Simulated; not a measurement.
# Zn2Pb2Br2, PBE +U: a self-consistent calculation at fixed positions

Program: an electronic-structure code (development build), plane waves with its own PAW datasets. The cell is a known structure type with other elements put in, then strained and with its atoms displaced. It was generated, and needn't be a real material.

## Input

Lengths are in Å, energies in eV and positions fractional. Keys for the starting density, mixing and convergence are left out.

```yaml
crystal:
  lattice:
    - [4.69698, 0.086364, 0.011428]
    - [-2.273696, 4.015934, 0.032731]
    - [0.023141, 0.089894, 9.595667]
  atoms:
    - { symbol: Zn, position: [0.351893, 0.701092, 0.772044] }
    - { symbol: Zn, position: [0.692013, 0.314753, 0.251574] }
    - { symbol: Pb, position: [0.390987, 0.708313, 0.226052] }
    - { symbol: Pb, position: [0.716982, 0.378873, 0.757451] }
    - { symbol: Br, position: [0.948409, 0.054279, 0.997965] }
    - { symbol: Br, position: [0.982138, 0.962807, 0.519912] }
kpoints:
  mp_grid: { grid: [4, 5, 2], shift: [0.5, 0.5, 0.0] }
magnetization:
  spin_polarized: false
scf:
  occupations: { method: fermi_dirac, width: 0.0376 }
  lower_state_search: "off"
hamiltonian:
  pseudopotentials: { kind: paw }
  xc: pbe
  hubbard:
    projectors: all-electron-ortho-atomic
    sites: [{ species: Zn, l: d, u_eff: 9.98 }]
basis:
  ecutwfc: 420
```

## Result

- Free energy: -36016.7639 eV per cell, -6002.7940 eV per atom (its zero depends on the PAW datasets)
- Energy extrapolated to zero smearing: -36016.7516 eV per cell
- Valence electrons: 66
- k-points at the start of the run: 20
- Spin: not polarised

Electrons near each atom are the smooth valence density's integral over a sphere (radii in Å: Zn 1.40, Pb 1.40, Br 1.40). The spheres may overlap, only waves up to 11 Å⁻¹ are summed, and the values aren't ionic charges.

| Atom | Electrons |
|---|---|
| Zn 1 | 11.12 |
| Zn 2 | 11.16 |
| Pb 3 | 11.98 |
| Pb 4 | 11.97 |
| Br 5 | 5.99 |
| Br 6 | 5.96 |

Eigenvalues of the Hubbard occupation matrices (for one spin):

- Zn 1 3d: 1.00 1.00 1.00 1.00 1.00
- Zn 2 3d: 1.00 1.00 1.00 1.00 1.00

Long-wave Fourier components of the smooth valence density, as its integral over the cell times exp(-iG·r), in electrons:

| h k l | d, Å | Re | Im |
|---|---|---|---|
| 0 0 1 | 9.594 | 4.02 | 0.90 |
| 0 0 2 | 4.797 | -30.9 | -0.28 |
| 1 0 0 | 4.130 | -10.1 | 6.50 |
| 0 1 0 | 4.056 | -7.74 | 2.51 |
| 1 -1 0 | 4.000 | -13.6 | 3.80 |
| 1 0 1 | 3.812 | -0.46 | 2.77 |
| 1 0 -1 | 3.775 | -3.68 | -4.19 |
| 0 1 1 | 3.762 | -3.85 | -2.75 |
| 0 1 -1 | 3.712 | 1.60 | 2.85 |
| 1 -1 -1 | 3.699 | -3.93 | 4.13 |
| 1 -1 1 | 3.685 | -0.60 | 5.58 |
| 0 0 3 | 3.198 | -7.79 | 1.36 |
| 1 0 2 | 3.151 | 21.0 | -3.45 |
| 0 1 2 | 3.127 | 20.1 | -3.50 |

This state isn't known to be the ground state.
